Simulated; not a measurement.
# SrN8Si6, r2SCAN: a self-consistent calculation at fixed positions

Program: an electronic-structure code (development build), plane waves with its own PAW datasets. The cell is a slab in vacuum. It was generated, and needn't be a real material.

## Input

Lengths are in Å, energies in eV and positions fractional. Keys for the starting density, mixing and convergence are left out.

```yaml
crystal:
  lattice:
    - [6.513066, 0.0, 0.0]
    - [-1.805054, 6.212875, 0.0]
    - [0.0, 0.0, 13.436744]
  atoms:
    - { symbol: Sr, position: [0.677755, 0.341164, 0.252847] }
    - { symbol: "N", position: [0.254307, 0.755518, 0.065639] }
    - { symbol: "N", position: [0.933963, 0.048697, 0.197565] }
    - { symbol: "N", position: [0.013302, 0.33708, 0.04065] }
    - { symbol: "N", position: [0.141653, 0.451986, 0.247462] }
    - { symbol: "N", position: [0.608368, 0.951134, 0.022732] }
    - { symbol: "N", position: [0.531344, 0.855022, 0.229487] }
    - { symbol: Si, position: [0.061755, 0.937429, 0.268566] }
    - { symbol: Si, position: [0.263506, 0.716502, 0.207374] }
    - { symbol: Si, position: [0.119884, 0.25242, 0.132172] }
    - { symbol: Si, position: [0.981288, 0.626266, 0.037126] }
    - { symbol: Si, position: [0.754247, 0.876277, 0.119727] }
    - { symbol: Si, position: [0.37885, 0.016714, 0.0144] }
    - { symbol: "N", position: [0.808387, 0.646325, 0.108002] }
    - { symbol: "N", position: [0.354936, 0.204668, 0.114047] }
kpoints:
  mp_grid: { grid: [3, 3, 1], shift: [0.0, 0.5, 0.0] }
magnetization:
  spin_polarized: false
scf:
  occupations: { method: fermi_dirac }
  lower_state_search: "off"
hamiltonian:
  pseudopotentials: { kind: paw }
  xc: r2scan
basis:
  ecutwfc: 500
```

## Result

- Free energy: -10465.8725 eV per cell, -697.7248 eV per atom (its zero depends on the PAW datasets)
- Energy extrapolated to zero smearing: -10465.7727 eV per cell
- Valence electrons: 74
- k-points at the start of the run: 5
- Spin: not polarised

Electrons near each atom are the smooth valence density's integral over a sphere (radii in Å: Sr 1.40, N 1.02, Si 1.40). The spheres may overlap, only waves up to 11 Å⁻¹ are summed, and the values aren't ionic charges.

| Atom | Electrons |
|---|---|
| Sr 1 | 7.89 |
| N 2 | 5.05 |
| N 3 | 5.48 |
| N 4 | 5.00 |
| N 5 | 4.86 |
| N 6 | 5.00 |
| N 7 | 4.82 |
| Si 8 | 4.16 |
| Si 9 | 4.62 |
| Si 10 | 5.88 |
| Si 11 | 5.09 |
| Si 12 | 5.35 |
| Si 13 | 4.61 |
| N 14 | 5.38 |
| N 15 | 5.02 |

Long-wave Fourier components of the smooth valence density, as its integral over the cell times exp(-iG·r), in electrons:

| h k l | d, Å | Re | Im |
|---|---|---|---|
| 0 0 1 | 13.437 | 37.1 | -48.0 |
| 0 0 2 | 6.718 | -7.66 | -29.1 |
| 1 0 0 | 6.254 | 4.12 | -0.07 |
| 0 1 0 | 6.213 | 4.05 | 0.27 |
| 1 0 1 | 5.670 | 3.47 | -4.79 |
| 1 0 -1 | 5.670 | 1.03 | 1.28 |
| 0 1 1 | 5.639 | 2.72 | 2.17 |
| 0 1 -1 | 5.639 | 5.90 | 3.32 |
| 1 -1 0 | 5.191 | -8.34 | 4.64 |
| 1 -1 1 | 4.842 | -2.58 | 5.09 |
| 1 -1 -1 | 4.842 | -7.60 | 0.41 |
| 1 0 2 | 4.578 | -1.33 | -6.41 |
| 1 0 -2 | 4.578 | 1.26 | -0.19 |
| 0 1 2 | 4.561 | 4.82 | 2.02 |

This state isn't known to be the ground state.
